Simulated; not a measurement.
# BiBAu3, r2SCAN: a self-consistent calculation at fixed positions

Program: an electronic-structure code (development build), plane waves with its own PAW datasets. The cell is a known structure type with other elements put in, then strained and with its atoms displaced. It was generated, and needn't be a real material.

## Input

Lengths are in Å, energies in eV and positions fractional. Keys for the starting density, mixing and convergence are left out.

```yaml
crystal:
  lattice:
    - [4.169951, -0.011767, 0.015848]
    - [-0.011767, 4.296171, 0.010946]
    - [0.015848, 0.010946, 4.397206]
  atoms:
    - { symbol: Bi, position: [0.997885, 0.026092, 0.023585] }
    - { symbol: B, position: [0.506115, 0.492908, 0.480188] }
    - { symbol: Au, position: [0.011376, 0.50394, 0.532911] }
    - { symbol: Au, position: [0.471083, 0.962309, 0.536291] }
    - { symbol: Au, position: [0.475076, 0.540032, 0.98821] }
kpoints:
  mp_grid: { grid: [4, 4, 4], shift: [0.5, 0.5, 0.5] }
magnetization:
  spin_polarized: false
scf:
  occupations: { method: gaussian, width: 0.0683 }
  lower_state_search: "off"
hamiltonian:
  pseudopotentials: { kind: paw }
  xc: r2scan
basis:
  ecutwfc: 500
```

## Result

- Free energy: -52055.0872 eV per cell, -10411.0174 eV per atom (its zero depends on the PAW datasets)
- Energy extrapolated to zero smearing: -52055.0835 eV per cell
- Valence electrons: 75
- k-points at the start of the run: 32
- Spin: not polarised

Electrons near each atom are the smooth valence density's integral over a sphere (radii in Å: Bi 1.40, B 1.15, Au 1.40). The spheres may overlap, only waves up to 11 Å⁻¹ are summed, and the values aren't ionic charges.

| Atom | Electrons |
|---|---|
| Bi 1 | 12.84 |
| B 2 | 3.37 |
| Au 3 | 18.26 |
| Au 4 | 18.23 |
| Au 5 | 18.19 |

Long-wave Fourier components of the smooth valence density, as its integral over the cell times exp(-iG·r), in electrons:

| h k l | d, Å | Re | Im |
|---|---|---|---|
| 0 0 1 | 4.397 | -5.75 | 5.70 |
| 0 1 0 | 4.296 | -6.37 | 5.70 |
| 1 0 0 | 4.170 | -5.84 | -5.73 |
| 0 1 1 | 3.081 | -3.03 | -2.95 |
| 0 1 -1 | 3.065 | -0.81 | 0.36 |
| 1 0 1 | 3.037 | -1.85 | -0.94 |
| 1 0 -1 | 3.014 | -3.47 | 3.14 |
| 1 -1 0 | 3.001 | -3.57 | 7.12 |
| 1 1 0 | 2.984 | -1.58 | -5.92 |
| 1 -1 1 | 2.481 | 32.3 | -0.52 |
| 1 1 1 | 2.479 | 33.2 | -3.19 |
| 1 -1 -1 | 2.476 | 33.0 | 8.55 |
| 1 1 -1 | 2.459 | 31.7 | 5.34 |
| 0 0 2 | 2.199 | 28.6 | -7.06 |

This state isn't known to be the ground state.
